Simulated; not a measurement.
# CrI6, a composed functional: a self-consistent calculation at fixed positions

Program: an electronic-structure code (development build), plane waves with its own PAW datasets. The system is an isolated atom, molecule or cluster in a periodic box.

## Input

Lengths are in Å, energies in eV and positions fractional. Keys for the starting density, mixing and convergence are left out.

```yaml
crystal:
  lattice:
    - [13.542609, 0.0, 0.0]
    - [0.0, 13.542609, 0.0]
    - [0.0, 0.0, 13.542609]
  atoms:
    - { symbol: Cr, position: [0.5, 0.5, 0.5], spin: 3 }
    - { symbol: I, position: [0.698080948, 0.5, 0.5] }
    - { symbol: I, position: [0.5, 0.698080948, 0.5] }
    - { symbol: I, position: [0.301919052, 0.5, 0.5] }
    - { symbol: I, position: [0.5, 0.301919052, 0.5] }
    - { symbol: I, position: [0.5, 0.5, 0.698080948] }
    - { symbol: I, position: [0.5, 0.5, 0.301919052] }
kpoints:
  mp_grid: { grid: [1, 1, 1], shift: [0, 0, 0] }
magnetization:
  spin_polarized: true
scf:
  occupations: { method: fermi_dirac }
hamiltonian:
  pseudopotentials: { kind: paw }
  xc:
    exchange: pbe
    correlation: pbe
    exx: [{ coeff: 0.264, omega: 0.836 }, { coeff: 0.073 }]
basis:
  ecutwfc: 420
```

## Result

- Free energy: -48480.0665 eV per cell, -6925.7238 eV per atom (its zero depends on the PAW datasets)
- Valence electrons: 116
- k-points at the start of the run: 1
- Spin: collinear
- Total spin moment of the cell: about 6.0 μB

Electrons near each atom are the smooth valence density's integral over a sphere (radii in Å: Cr 1.40, I 1.40). The spheres may overlap, only waves up to 11 Å⁻¹ are summed, and the values aren't ionic charges. The spin moments are the program's own, from other spheres that don't overlap.

| Atom | Electrons | Spin moment, μB |
|---|---|---|
| Cr 1 | 13.15 | 2.94 |
| I 2 | 14.99 | 0.27 |
| I 3 | 14.99 | 0.27 |
| I 4 | 14.99 | 0.27 |
| I 5 | 14.99 | 0.27 |
| I 6 | 14.99 | 0.27 |
| I 7 | 14.99 | 0.27 |

Long-wave Fourier components of the smooth valence density, as its integral over the cell times exp(-iG·r), in electrons:

| h k l | d, Å | Re | Im |
|---|---|---|---|
| 0 0 1 | 13.543 | -90.1 | 0.00 |
| 0 1 0 | 13.543 | -90.1 | 0.00 |
| 1 0 0 | 13.543 | -90.1 | 0.00 |
| 0 1 1 | 9.576 | 65.8 | 0.00 |
| 0 1 -1 | 9.576 | 65.8 | 0.00 |
| 1 0 1 | 9.576 | 65.8 | 0.00 |
| 1 0 -1 | 9.576 | 65.8 | 0.00 |
| 1 1 0 | 9.576 | 65.8 | 0.00 |
| 1 -1 0 | 9.576 | 65.8 | 0.00 |
| 1 1 1 | 7.819 | -42.9 | 0.00 |
| 1 1 -1 | 7.819 | -42.9 | 0.00 |
| 1 -1 1 | 7.819 | -42.9 | 0.00 |
| 1 -1 -1 | 7.819 | -42.9 | 0.00 |
| 0 0 2 | 6.771 | 48.9 | 0.00 |

This state isn't known to be the ground state.
